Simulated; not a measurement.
# BaAlGeH, r2SCAN: a self-consistent calculation at fixed positions

Program: an electronic-structure code (development build), plane waves with its own PAW datasets. The cell is strained, with displaced atoms. It was generated, and needn't be a real material.

## Input

Lengths are in Å, energies in eV and positions fractional. Keys for the starting density, mixing and convergence are left out.

```yaml
crystal:
  lattice:
    - [2.193828, 3.800036, 0.005639]
    - [-2.200492, 3.803883, 0.015047]
    - [-0.011294, 0.014338, 5.278793]
  atoms:
    - { symbol: Ba, position: [0.993131, 0.003483, 0.988861] }
    - { symbol: Al, position: [0.668115, 0.675026, 0.540583] }
    - { symbol: Ge, position: [0.338544, 0.33082, 0.4576] }
    - { symbol: H, position: [0.664442, 0.678361, 0.868357] }
kpoints:
  mp_grid: { grid: [5, 5, 4], shift: [0.0, 0.0, 0.0] }
magnetization:
  spin_polarized: false
scf:
  occupations: { method: tetrahedron }
  lower_state_search: "off"
hamiltonian:
  pseudopotentials: { kind: paw }
  xc: r2scan
basis:
  ecutwfc: 500
```

## Result

- Free energy: -10826.2324 eV per cell, -2706.5581 eV per atom (its zero depends on the PAW datasets)
- Valence electrons: 28
- k-points at the start of the run: 51
- Spin: not polarised

Electrons near each atom are the smooth valence density's integral over a sphere (radii in Å: Ba 1.40, Al 1.40, Ge 1.40, H 0.66). The spheres may overlap, only waves up to 11 Å⁻¹ are summed, and the values aren't ionic charges.

| Atom | Electrons |
|---|---|
| Ba 1 | 7.37 |
| Al 2 | 2.15 |
| Ge 3 | 13.04 |
| H 4 | 0.70 |

Long-wave Fourier components of the smooth valence density, as its integral over the cell times exp(-iG·r), in electrons:

| h k l | d, Å | Re | Im |
|---|---|---|---|
| 0 0 1 | 5.279 | -6.24 | -1.64 |
| 0 1 0 | 3.808 | -1.36 | -8.10 |
| 1 1 0 | 3.802 | -1.54 | 8.21 |
| 1 0 0 | 3.802 | -1.93 | -7.56 |
| 0 1 1 | 3.098 | 5.32 | 9.49 |
| 1 1 1 | 3.093 | 11.1 | -7.17 |
| 1 0 -1 | 3.086 | 11.5 | 6.99 |
| 1 0 1 | 3.083 | 5.73 | 9.51 |
| 0 1 -1 | 3.079 | 11.1 | 7.06 |
| 1 1 -1 | 3.077 | 5.29 | -9.37 |
| 0 0 2 | 2.639 | 10.3 | 5.48 |
| 1 2 0 | 2.197 | 9.74 | -0.08 |
| 1 -1 0 | 2.197 | 9.73 | -0.24 |
| 2 1 0 | 2.194 | 9.73 | -0.32 |

This state isn't known to be the ground state.
